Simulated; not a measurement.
# B4Tl2Mo, r2SCAN: a self-consistent calculation at fixed positions

Program: an electronic-structure code (development build), plane waves with its own PAW datasets. The cell is a known structure type with other elements put in, then strained and with its atoms displaced. It was generated, and needn't be a real material.

## Input

Lengths are in Å, energies in eV and positions fractional. Keys for the starting density, mixing and convergence are left out.

```yaml
crystal:
  lattice:
    - [0.022245, -0.055104, 3.409473]
    - [3.575105, -0.031144, 0.023318]
    - [1.713207, 7.338826, -1.810339]
  atoms:
    - { symbol: B, position: [0.956663, 0.569074, 0.884233] }
    - { symbol: B, position: [0.118968, 0.457571, 0.114173] }
    - { symbol: B, position: [0.432747, 0.591685, 0.730988] }
    - { symbol: B, position: [0.630361, 0.377824, 0.248418] }
    - { symbol: Tl, position: [0.198281, 0.806716, 0.356192] }
    - { symbol: Tl, position: [0.795988, 0.15263, 0.635192] }
    - { symbol: Mo, position: [0.541691, 0.010242, 0.024355] }
kpoints:
  mp_grid: { grid: [6, 5, 3], shift: [0.5, 0.0, 0.0] }
magnetization:
  spin_polarized: false
scf:
  occupations: { method: gaussian, width: 0.0753 }
  lower_state_search: "off"
hamiltonian:
  pseudopotentials: { kind: paw }
  xc: r2scan
basis:
  ecutwfc: 500
```

## Result

- Free energy: -28503.4078 eV per cell, -4071.9154 eV per atom (its zero depends on the PAW datasets)
- Energy extrapolated to zero smearing: -28503.4019 eV per cell
- Valence electrons: 52
- k-points at the start of the run: 45
- Spin: not polarised

Electrons near each atom are the smooth valence density's integral over a sphere (radii in Å: B 1.15, Tl 1.40, Mo 1.40). The spheres may overlap, only waves up to 11 Å⁻¹ are summed, and the values aren't ionic charges.

| Atom | Electrons |
|---|---|
| B 1 | 2.93 |
| B 2 | 3.11 |
| B 3 | 2.67 |
| B 4 | 2.85 |
| Tl 5 | 11.53 |
| Tl 6 | 11.53 |
| Mo 7 | 12.56 |

Long-wave Fourier components of the smooth valence density, as its integral over the cell times exp(-iG·r), in electrons:

| h k l | d, Å | Re | Im |
|---|---|---|---|
| 0 0 1 | 7.323 | 1.29 | -2.31 |
| 0 0 2 | 3.662 | 2.78 | -3.43 |
| 0 1 0 | 3.486 | 10.4 | 0.34 |
| 0 1 1 | 3.459 | 9.59 | -1.05 |
| 1 0 -1 | 3.343 | 1.17 | 0.49 |
| 1 0 0 | 3.296 | -3.42 | 2.15 |
| 0 1 -1 | 2.908 | -5.15 | -0.48 |
| 0 1 2 | 2.861 | -4.66 | -4.37 |
| 1 0 -2 | 2.837 | -16.6 | -1.01 |
| 1 0 1 | 2.753 | -15.8 | 1.96 |
| 1 1 0 | 2.482 | 4.98 | 3.99 |
| 1 -1 -1 | 2.451 | 4.43 | -1.52 |
| 0 0 3 | 2.441 | 13.8 | -1.89 |
| 1 1 -1 | 2.376 | -12.4 | 0.96 |

This state isn't known to be the ground state.
